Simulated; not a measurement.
# V2Sb4La2, PBE: a self-consistent calculation at fixed positions

Program: an electronic-structure code (development build), plane waves with its own PAW datasets. The cell is a known structure type with other elements put in, then strained and with its atoms displaced. It was generated, and needn't be a real material.

## Input

Lengths are in Å, energies in eV and positions fractional. Keys for the starting density, mixing and convergence are left out.

```yaml
crystal:
  lattice:
    - [4.392266, -0.028718, 0.056381]
    - [-0.028718, 4.633892, 0.079831]
    - [0.132589, 0.187735, 10.098078]
  atoms:
    - { symbol: V, position: [0.753206, 0.296554, 0.003604] }
    - { symbol: V, position: [0.261796, 0.786716, 0.002496] }
    - { symbol: Sb, position: [0.25128, 0.259848, 0.159041] }
    - { symbol: Sb, position: [0.758871, 0.739744, 0.841685] }
    - { symbol: La, position: [0.267246, 0.239017, 0.746342] }
    - { symbol: La, position: [0.75384, 0.767077, 0.2445] }
    - { symbol: Sb, position: [0.755355, 0.271034, 0.475281] }
    - { symbol: Sb, position: [0.266297, 0.735948, 0.498458] }
kpoints:
  mp_grid: { grid: [4, 4, 2], shift: [0.0, 0.0, 0.0] }
magnetization:
  spin_polarized: false
scf:
  occupations: { method: fermi_dirac, width: 0.0112 }
  lower_state_search: "off"
hamiltonian:
  pseudopotentials: { kind: paw }
  xc: pbe
basis:
  ecutwfc: 420
```

## Result

- Free energy: -44266.3376 eV per cell, -5533.2922 eV per atom (its zero depends on the PAW datasets)
- Energy extrapolated to zero smearing: -44266.3358 eV per cell
- Valence electrons: 108
- k-points at the start of the run: 20
- Spin: not polarised

Electrons near each atom are the smooth valence density's integral over a sphere (radii in Å: V 1.40, Sb 1.40, La 1.40). The spheres may overlap, only waves up to 11 Å⁻¹ are summed, and the values aren't ionic charges.

| Atom | Electrons |
|---|---|
| V 1 | 12.08 |
| V 2 | 12.03 |
| Sb 3 | 13.32 |
| Sb 4 | 13.31 |
| La 5 | 8.21 |
| La 6 | 8.27 |
| Sb 7 | 13.07 |
| Sb 8 | 13.07 |

Long-wave Fourier components of the smooth valence density, as its integral over the cell times exp(-iG·r), in electrons:

| h k l | d, Å | Re | Im |
|---|---|---|---|
| 0 0 1 | 10.091 | 12.1 | -2.85 |
| 0 0 2 | 5.045 | 20.8 | 2.30 |
| 0 1 0 | 4.631 | -3.46 | 0.23 |
| 1 0 0 | 4.391 | -1.35 | 0.14 |
| 0 1 1 | 4.268 | -6.84 | 0.40 |
| 0 1 -1 | 4.153 | 9.04 | 0.34 |
| 1 0 1 | 4.066 | -4.22 | 0.23 |
| 1 0 -1 | 3.988 | 5.31 | 0.72 |
| 0 1 2 | 3.475 | -18.4 | 0.30 |
| 0 0 3 | 3.364 | -19.6 | -5.48 |
| 1 0 2 | 3.356 | -21.1 | 0.31 |
| 0 1 -2 | 3.352 | 11.9 | 1.16 |
| 1 0 -2 | 3.270 | 18.8 | -0.99 |
| 1 -1 0 | 3.208 | -8.07 | -3.93 |

This state isn't known to be the ground state.
